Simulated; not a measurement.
# Ga4Ag, r2SCAN: a self-consistent calculation at fixed positions

Program: an electronic-structure code (development build), plane waves with its own PAW datasets. The cell is a known structure type with other elements put in, at an estimated volume. It was generated, and needn't be a real material.

## Input

Lengths are in Å, energies in eV and positions fractional. Keys for the starting density, mixing and convergence are left out.

```yaml
crystal:
  lattice:
    - [0.0, 4.233219, 0.0]
    - [4.233219, 0.0, 0.0]
    - [2.116609, 2.116609, -5.640289]
  atoms:
    - { symbol: Ga, position: [0.75, 0.25, 0.5] }
    - { symbol: Ga, position: [0.25, 0.75, 0.5] }
    - { symbol: Ag, position: [0.0, 0.0, 0.0] }
    - { symbol: Ga, position: [0.3888, 0.3888, 0.2224] }
    - { symbol: Ga, position: [0.6112, 0.6112, 0.7776] }
kpoints:
  mp_grid: { grid: [5, 5, 3], shift: [0.0, 0.0, 0.5] }
magnetization:
  spin_polarized: false
scf:
  occupations: { method: fermi_dirac }
  lower_state_search: "off"
hamiltonian:
  pseudopotentials: { kind: paw }
  xc: r2scan
basis:
  ecutwfc: 500
```

## Result

- Free energy: -22764.1347 eV per cell, -4552.8269 eV per atom (its zero depends on the PAW datasets)
- Energy extrapolated to zero smearing: -22764.1086 eV per cell
- Valence electrons: 71
- k-points at the start of the run: 24
- Spin: not polarised

Electrons near each atom are the smooth valence density's integral over a sphere (radii in Å: Ga 1.40, Ag 1.40). The spheres may overlap, only waves up to 11 Å⁻¹ are summed, and the values aren't ionic charges.

| Atom | Electrons |
|---|---|
| Ga 1 | 11.99 |
| Ga 2 | 11.99 |
| Ag 3 | 17.78 |
| Ga 4 | 12.09 |
| Ga 5 | 12.09 |

Long-wave Fourier components of the smooth valence density, as its integral over the cell times exp(-iG·r), in electrons:

| h k l | d, Å | Re | Im |
|---|---|---|---|
| 0 0 1 | 5.640 | -2.28 | 0.00 |
| 0 1 0 | 3.963 | -1.01 | 0.00 |
| 0 1 1 | 3.963 | -1.01 | 0.00 |
| 1 0 0 | 3.963 | -1.01 | 0.00 |
| 1 0 1 | 3.963 | -1.01 | 0.00 |
| 1 1 1 | 2.993 | 12.6 | 0.00 |
| 1 -1 0 | 2.993 | 12.6 | 0.00 |
| 0 0 2 | 2.820 | 13.2 | 0.00 |
| 0 1 2 | 2.811 | 20.8 | 0.00 |
| 0 1 -1 | 2.811 | 20.8 | 0.00 |
| 1 0 2 | 2.811 | 20.8 | 0.00 |
| 1 0 -1 | 2.811 | 20.8 | 0.00 |
| 1 1 0 | 2.644 | 31.2 | 0.00 |
| 1 1 2 | 2.644 | 31.2 | 0.00 |

This state isn't known to be the ground state.
